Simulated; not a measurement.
# Ti5Gd, PBE +U: a self-consistent calculation at fixed positions

Program: an electronic-structure code (development build), plane waves with its own PAW datasets. The cell is a known structure type with other elements put in, at an estimated volume. It was generated, and needn't be a real material.

## Input

Lengths are in Å, energies in eV and positions fractional. Keys for the starting density, mixing and convergence are left out.

```yaml
crystal:
  lattice:
    - [2.557606, 4.42989946, 0.0]
    - [-2.557606, 4.42989946, 0.0]
    - [0.0, 0.0, 4.16652103]
  atoms:
    - { symbol: Ti, position: [0.3333, 0.3334, 0.0], spin: 1.0 }
    - { symbol: Ti, position: [0.6666, 0.6667, 0.0], spin: -1.0 }
    - { symbol: Ti, position: [0.5, 0.5, 0.5], spin: 1.0 }
    - { symbol: Ti, position: [0.5, 0.0, 0.5], spin: -1.0 }
    - { symbol: Ti, position: [0.0, 0.5, 0.5], spin: 1.0 }
    - { symbol: Gd, position: [0.0, 0.0, 0.0], spin: -7.0 }
kpoints:
  mp_grid: { grid: [4, 4, 4], shift: [0.0, 0.0, 0.0] }
magnetization:
  spin_polarized: true
scf:
  occupations: { method: fermi_dirac }
hamiltonian:
  pseudopotentials: { kind: paw }
  xc: pbe
  hubbard:
    projectors: atomic
    sites:
      - { species: Gd, l: f, u: 5.18, j: 0.96 }
      - { species: Ti, l: d, u: 4.98, j: 0.9 }
basis:
  ecutwfc: 420
```

## Result

- Free energy: -21803.3863 eV per cell, -3633.8977 eV per atom (its zero depends on the PAW datasets)
- Energy extrapolated to zero smearing: -21803.3162 eV per cell
- Valence electrons: 78
- k-points at the start of the run: 36 (the crystal's symmetry wasn't imposed)
- Spin: collinear
- Total spin moment of the cell: about -3.9 μB

Electrons near each atom are the smooth valence density's integral over a sphere (radii in Å: Ti 1.40, Gd 1.40). The spheres may overlap, only waves up to 11 Å⁻¹ are summed, and the values aren't ionic charges. The spin moments are the program's own, from other spheres that don't overlap.

| Atom | Electrons | Spin moment, μB |
|---|---|---|
| Ti 1 | 11.55 | 0.09 |
| Ti 2 | 11.55 | 0.09 |
| Ti 3 | 11.56 | 1.63 |
| Ti 4 | 11.55 | -0.89 |
| Ti 5 | 11.55 | 1.55 |
| Gd 6 | 16.02 | -7.12 |

Long-wave Fourier components of the smooth valence density, as its integral over the cell times exp(-iG·r), in electrons:

| h k l | d, Å | Re | Im |
|---|---|---|---|
| 0 1 0 | 4.430 | -5.20 | 0.00 |
| 1 0 0 | 4.430 | -5.21 | 0.00 |
| 1 1 0 | 4.430 | -5.18 | 0.00 |
| 0 0 1 | 4.167 | 4.09 | 0.00 |
| 0 1 1 | 3.035 | 10.6 | 0.00 |
| 0 1 -1 | 3.035 | 10.6 | 0.00 |
| 1 0 1 | 3.035 | 10.5 | 0.00 |
| 1 0 -1 | 3.035 | 10.5 | 0.00 |
| 1 1 1 | 3.035 | 10.6 | 0.00 |
| 1 1 -1 | 3.035 | 10.6 | 0.00 |
| 1 -1 0 | 2.558 | 15.4 | 0.01 |
| 1 2 0 | 2.558 | 15.4 | 0.00 |
| 2 1 0 | 2.558 | 15.4 | 0.00 |
| 0 2 0 | 2.215 | 18.6 | 0.00 |

A later search on this cell and these settings reached a state 6.1 meV per atom lower, so the state above isn't the ground state.
